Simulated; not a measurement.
# Zn2O4Co3Nb, r2SCAN: a self-consistent calculation at fixed positions

Program: an electronic-structure code (development build), plane waves with its own PAW datasets. The cell is a stack of two films. It was generated, and needn't be a real material.

## Input

Lengths are in Å, energies in eV and positions fractional. Keys for the starting density, mixing and convergence are left out.

```yaml
crystal:
  lattice:
    - [4.039371, -0.104749, 0.170054]
    - [-0.084818, 3.278753, -0.025679]
    - [0.37853, -0.070593, 8.870706]
  atoms:
    - { symbol: Zn, position: [0.847646, 0.96375, 0.194023] }
    - { symbol: Zn, position: [0.357846, 0.460011, 0.434546] }
    - { symbol: O, position: [0.135926, 0.965798, 0.328677] }
    - { symbol: O, position: [0.660646, 0.461852, 0.285449] }
    - { symbol: O, position: [0.544168, 0.932406, 0.047613] }
    - { symbol: O, position: [0.047424, 0.461384, 0.093823] }
    - { symbol: Co, position: [0.951428, 0.52705, 0.848494] }
    - { symbol: Co, position: [0.448708, 0.492155, 0.639425] }
    - { symbol: Co, position: [0.430777, 0.008618, 0.844618] }
    - { symbol: Nb, position: [0.946572, 0.020587, 0.643546] }
kpoints:
  mp_grid: { grid: [5, 6, 2], shift: [0.0, 0.0, 0.0] }
magnetization:
  spin_polarized: false
scf:
  occupations: { method: methfessel_paxton, width: 0.1399 }
  lower_state_search: "off"
hamiltonian:
  pseudopotentials: { kind: paw }
  xc: r2scan
basis:
  ecutwfc: 500
```

## Result

- Free energy: -28870.7325 eV per cell, -2887.0733 eV per atom (its zero depends on the PAW datasets)
- Energy extrapolated to zero smearing: -28870.7313 eV per cell
- Valence electrons: 112
- k-points at the start of the run: 32
- Spin: not polarised

Electrons near each atom are the smooth valence density's integral over a sphere (radii in Å: Zn 1.40, O 0.95, Co 1.39, Nb 1.40). The spheres may overlap, only waves up to 11 Å⁻¹ are summed, and the values aren't ionic charges.

| Atom | Electrons |
|---|---|
| Zn 1 | 12.82 |
| Zn 2 | 12.78 |
| O 3 | 5.65 |
| O 4 | 5.69 |
| O 5 | 5.48 |
| O 6 | 5.46 |
| Co 7 | 16.69 |
| Co 8 | 17.48 |
| Co 9 | 16.85 |
| Nb 10 | 11.40 |

Long-wave Fourier components of the smooth valence density, as its integral over the cell times exp(-iG·r), in electrons:

| h k l | d, Å | Re | Im |
|---|---|---|---|
| 0 0 1 | 8.846 | 0.61 | 17.7 |
| 0 0 2 | 4.423 | -17.3 | 3.48 |
| 1 0 0 | 4.024 | -4.54 | -2.78 |
| 1 0 1 | 3.785 | 17.1 | 2.75 |
| 1 0 -1 | 3.553 | 2.61 | 18.0 |
| 0 1 0 | 3.275 | -6.10 | 0.32 |
| 1 0 2 | 3.110 | 1.59 | -10.7 |
| 0 1 -1 | 3.084 | 12.7 | 12.1 |
| 0 1 1 | 3.059 | 14.1 | -1.93 |
| 0 0 3 | 2.949 | -8.26 | 7.08 |
| 1 0 -2 | 2.860 | -16.5 | -9.20 |
| 0 1 -2 | 2.648 | -7.57 | -0.22 |
| 0 1 2 | 2.617 | -8.20 | -2.63 |
| 1 -1 0 | 2.606 | 4.45 | 1.97 |

This state isn't known to be the ground state.
